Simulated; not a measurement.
# Li4Cd2Sn2Se8, r2SCAN: a self-consistent calculation at fixed positions

Program: an electronic-structure code (development build), plane waves with its own PAW datasets. The cell is a known structure type with other elements put in, then strained and with its atoms displaced. It was generated, and needn't be a real material.

## Input

Lengths are in Å, energies in eV and positions fractional. Keys for the starting density, mixing and convergence are left out.

```yaml
crystal:
  lattice:
    - [6.661298, 0.080253, -0.060678]
    - [0.0844, 6.898213, 0.030078]
    - [-0.082786, 0.035523, 8.164665]
  atoms:
    - { symbol: Li, position: [0.378392, 0.152964, 0.349752] }
    - { symbol: Li, position: [0.869306, 0.830748, 0.848348] }
    - { symbol: Li, position: [0.374061, 0.669531, 0.094986] }
    - { symbol: Li, position: [0.872697, 0.329398, 0.595866] }
    - { symbol: Cd, position: [0.360579, 0.67747, 0.616397] }
    - { symbol: Cd, position: [0.886324, 0.3281, 0.111415] }
    - { symbol: Sn, position: [0.864153, 0.824878, 0.360302] }
    - { symbol: Sn, position: [0.36476, 0.172503, 0.857554] }
    - { symbol: Se, position: [0.493752, 0.820257, 0.365165] }
    - { symbol: Se, position: [0.993071, 0.184973, 0.860301] }
    - { symbol: Se, position: [0.486425, 0.353338, 0.608664] }
    - { symbol: Se, position: [0.994768, 0.658816, 0.113746] }
    - { symbol: Se, position: [0.497001, 0.840138, 0.856049] }
    - { symbol: Se, position: [0.990728, 0.157965, 0.353091] }
    - { symbol: Se, position: [0.003082, 0.670425, 0.606389] }
    - { symbol: Se, position: [0.502844, 0.326674, 0.111052] }
kpoints:
  mp_grid: { grid: [3, 3, 3], shift: [0.5, 0.5, 0.0] }
magnetization:
  spin_polarized: false
scf:
  occupations: { method: fermi_dirac }
  lower_state_search: "off"
hamiltonian:
  pseudopotentials: { kind: paw }
  xc: r2scan
basis:
  ecutwfc: 500
```

## Result

- Free energy: -73271.8258 eV per cell, -4579.4891 eV per atom (its zero depends on the PAW datasets)
- Energy extrapolated to zero smearing: -73271.8258 eV per cell
- Valence electrons: 208
- k-points at the start of the run: 14
- Spin: not polarised

Electrons near each atom are the smooth valence density's integral over a sphere (radii in Å: Li 1.40, Cd 1.40, Sn 1.40, Se 1.40). The spheres may overlap, only waves up to 11 Å⁻¹ are summed, and the values aren't ionic charges.

| Atom | Electrons |
|---|---|
| Li 1 | 2.86 |
| Li 2 | 2.83 |
| Li 3 | 2.87 |
| Li 4 | 2.86 |
| Cd 5 | 19.15 |
| Cd 6 | 19.10 |
| Sn 7 | 12.42 |
| Sn 8 | 12.38 |
| Se 9 | 15.23 |
| Se 10 | 15.25 |
| Se 11 | 15.23 |
| Se 12 | 15.23 |
| Se 13 | 15.27 |
| Se 14 | 15.28 |
| Se 15 | 15.30 |
| Se 16 | 15.18 |

Long-wave Fourier components of the smooth valence density, as its integral over the cell times exp(-iG·r), in electrons:

| h k l | d, Å | Re | Im |
|---|---|---|---|
| 0 0 1 | 8.163 | -0.51 | 0.00 |
| 0 1 0 | 6.896 | -7.79 | 0.90 |
| 1 0 0 | 6.659 | 1.93 | -2.05 |
| 0 1 1 | 5.292 | -5.62 | -34.3 |
| 0 1 -1 | 5.245 | 5.75 | -33.1 |
| 1 0 -1 | 5.210 | -17.0 | 32.4 |
| 1 0 1 | 5.112 | 34.3 | -14.8 |
| 1 1 0 | 4.850 | 6.73 | -8.60 |
| 1 -1 0 | 4.733 | -9.12 | 10.7 |
| 1 1 -1 | 4.184 | -11.9 | -14.3 |
| 1 1 1 | 4.155 | -15.6 | -10.4 |
| 1 -1 -1 | 4.131 | -8.95 | -10.2 |
| 0 0 2 | 4.082 | -0.23 | -12.1 |
| 1 -1 1 | 4.059 | -14.7 | -8.91 |

This state isn't known to be the ground state.
